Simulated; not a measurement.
# Ge2O10Li2Ta2, a composed functional: a self-consistent calculation at fixed positions

Program: an electronic-structure code (development build), plane waves with its own PAW datasets. The cell matches entry 1535358 of the Crystallography Open Database, at 1.018 times its volume per atom.

## Input

Lengths are in Å, energies in eV and positions fractional. Keys for the starting density, mixing and convergence are left out.

```yaml
crystal:
  lattice:
    - [3.816515, 4.088584, 0.0]
    - [3.816515, -4.088584, 0.0]
    - [3.724796, 0.0, -6.570169]
  atoms:
    - { symbol: Ge, position: [0.3603, 0.6397, 0.75] }
    - { symbol: Ge, position: [0.6397, 0.3603, 0.25] }
    - { symbol: O, position: [0.7018, 0.6972, 0.6474] }
    - { symbol: O, position: [0.3028, 0.2982, 0.8526] }
    - { symbol: O, position: [0.2982, 0.3028, 0.3526] }
    - { symbol: O, position: [0.6972, 0.7018, 0.1474] }
    - { symbol: O, position: [0.2398, 0.7666, 0.9359] }
    - { symbol: O, position: [0.2334, 0.7602, 0.5641] }
    - { symbol: O, position: [0.7602, 0.2334, 0.0641] }
    - { symbol: O, position: [0.7666, 0.2398, 0.4359] }
    - { symbol: O, position: [0.0688, 0.9312, 0.25] }
    - { symbol: O, position: [0.9312, 0.0688, 0.75] }
    - { symbol: Li, position: [0.292, 0.708, 0.25] }
    - { symbol: Li, position: [0.708, 0.292, 0.75] }
    - { symbol: Ta, position: [0.0, 0.0, 0.0] }
    - { symbol: Ta, position: [0.0, 0.0, 0.5] }
kpoints:
  mp_grid: { grid: [4, 4, 3], shift: [0.0, 0.0, 0.5] }
magnetization:
  spin_polarized: false
scf:
  occupations: { method: gaussian, width: 0.0879 }
  lower_state_search: "off"
hamiltonian:
  pseudopotentials: { kind: paw }
  xc: { exchange: { rpw86: 0.37, rpbe: 0.63 }, correlation: pbe }
basis:
  ecutwfc: 420
```

## Result

- Free energy: -34684.6279 eV per cell, -2167.7892 eV per atom (its zero depends on the PAW datasets)
- Energy extrapolated to zero smearing: -34684.6279 eV per cell
- Valence electrons: 120
- k-points at the start of the run: 17
- Spin: not polarised

Electrons near each atom are the smooth valence density's integral over a sphere (radii in Å: Ge 1.40, O 0.95, Li 1.40, Ta 1.40). The spheres may overlap, only waves up to 11 Å⁻¹ are summed, and the values aren't ionic charges.

| Atom | Electrons |
|---|---|
| Ge 1 | 14.98 |
| Ge 2 | 14.98 |
| O 3 | 5.81 |
| O 4 | 5.81 |
| O 5 | 5.81 |
| O 6 | 5.81 |
| O 7 | 5.82 |
| O 8 | 5.82 |
| O 9 | 5.82 |
| O 10 | 5.82 |
| O 11 | 5.84 |
| O 12 | 5.84 |
| Li 13 | 3.24 |
| Li 14 | 3.24 |
| Ta 15 | 11.76 |
| Ta 16 | 11.76 |

Long-wave Fourier components of the smooth valence density, as its integral over the cell times exp(-iG·r), in electrons:

| h k l | d, Å | Re | Im |
|---|---|---|---|
| 0 1 0 | 5.155 | 8.13 | 0.00 |
| 1 0 0 | 5.155 | 8.13 | 0.00 |
| 0 1 1 | 5.117 | -16.8 | 0.00 |
| 1 0 1 | 5.117 | 16.8 | 0.00 |
| 1 -1 0 | 4.089 | 16.3 | 0.00 |
| 1 -1 1 | 3.471 | -23.7 | 0.00 |
| 1 -1 -1 | 3.471 | 23.7 | 0.00 |
| 0 1 -1 | 3.462 | 15.7 | 0.00 |
| 1 0 -1 | 3.462 | -15.7 | 0.00 |
| 0 1 2 | 3.428 | 40.2 | 0.00 |
| 1 0 2 | 3.428 | 40.2 | 0.00 |
| 1 1 0 | 3.320 | 51.1 | 0.00 |
| 0 0 2 | 3.285 | -11.4 | 0.00 |
| 1 1 2 | 3.280 | -12.1 | 0.00 |

This state isn't known to be the ground state.
